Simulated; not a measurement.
# Se2Li4CPd2B2S, PBE: a self-consistent calculation at fixed positions

Program: an electronic-structure code (development build), plane waves with its own PAW datasets. The cell is a stack of two films. It was generated, and needn't be a real material.

## Input

Lengths are in Å, energies in eV and positions fractional. Keys for the starting density, mixing and convergence are left out.

```yaml
crystal:
  lattice:
    - [4.712603, 0.021502, -0.020407]
    - [0.02622, 5.817781, 0.025864]
    - [-0.029873, 0.031048, 7.023615]
  atoms:
    - { symbol: Se, position: [0.492958, 0.413185, 0.137592] }
    - { symbol: Se, position: [0.008868, 0.890117, 0.430349] }
    - { symbol: Li, position: [0.001039, 0.657157, 0.149351] }
    - { symbol: Li, position: [0.508632, 0.138198, 0.423763] }
    - { symbol: Li, position: [0.993761, 0.157719, 0.140185] }
    - { symbol: Li, position: [0.489202, 0.65098, 0.420735] }
    - { symbol: C, position: [0.036927, 0.009523, 0.771427] }
    - { symbol: Pd, position: [0.252289, 0.530853, 0.775735] }
    - { symbol: Pd, position: [0.798109, 0.545053, 0.767674] }
    - { symbol: B, position: [0.03255, 0.774943, 0.879923] }
    - { symbol: B, position: [0.037961, 0.240813, 0.675641] }
    - { symbol: S, position: [0.528084, 0.024202, 0.78146] }
kpoints:
  mp_grid: { grid: [4, 3, 3], shift: [0.0, 0.0, 0.5] }
magnetization:
  spin_polarized: false
scf:
  occupations: { method: fermi_dirac, width: 0.019 }
  lower_state_search: "off"
hamiltonian:
  pseudopotentials: { kind: paw }
  xc: pbe
basis:
  ecutwfc: 420
```

## Result

- Free energy: -27164.9049 eV per cell, -2263.7421 eV per atom (its zero depends on the PAW datasets)
- Energy extrapolated to zero smearing: -27164.9007 eV per cell
- Valence electrons: 96
- k-points at the start of the run: 19
- Spin: not polarised

Electrons near each atom are the smooth valence density's integral over a sphere (radii in Å: Se 1.40, Li 1.40, C 1.06, Pd 1.40, B 1.15, S 1.32). The spheres may overlap, only waves up to 11 Å⁻¹ are summed, and the values aren't ionic charges.

| Atom | Electrons |
|---|---|
| Se 1 | 15.00 |
| Se 2 | 14.96 |
| Li 3 | 2.99 |
| Li 4 | 2.65 |
| Li 5 | 2.56 |
| Li 6 | 2.72 |
| C 7 | 3.92 |
| Pd 8 | 17.94 |
| Pd 9 | 17.90 |
| B 10 | 3.54 |
| B 11 | 3.05 |
| S 12 | 5.08 |

Long-wave Fourier components of the smooth valence density, as its integral over the cell times exp(-iG·r), in electrons:

| h k l | d, Å | Re | Im |
|---|---|---|---|
| 0 0 1 | 7.023 | 1.58 | 21.2 |
| 0 1 0 | 5.817 | -23.2 | 8.40 |
| 1 0 0 | 4.712 | 7.22 | -2.91 |
| 0 1 1 | 4.500 | -26.4 | -25.5 |
| 0 1 -1 | 4.461 | -12.0 | 7.26 |
| 1 0 -1 | 3.929 | -13.1 | -9.41 |
| 1 0 1 | 3.898 | -12.1 | 8.49 |
| 1 1 0 | 3.678 | 15.0 | 16.5 |
| 1 -1 0 | 3.646 | 16.1 | -14.6 |
| 0 0 2 | 3.512 | -24.3 | 6.05 |
| 1 1 -1 | 3.260 | -8.42 | 16.5 |
| 1 1 1 | 3.257 | 4.02 | -15.4 |
| 1 -1 -1 | 3.252 | 5.27 | 15.8 |
| 1 -1 1 | 3.219 | -8.62 | -11.6 |

This state isn't known to be the ground state.
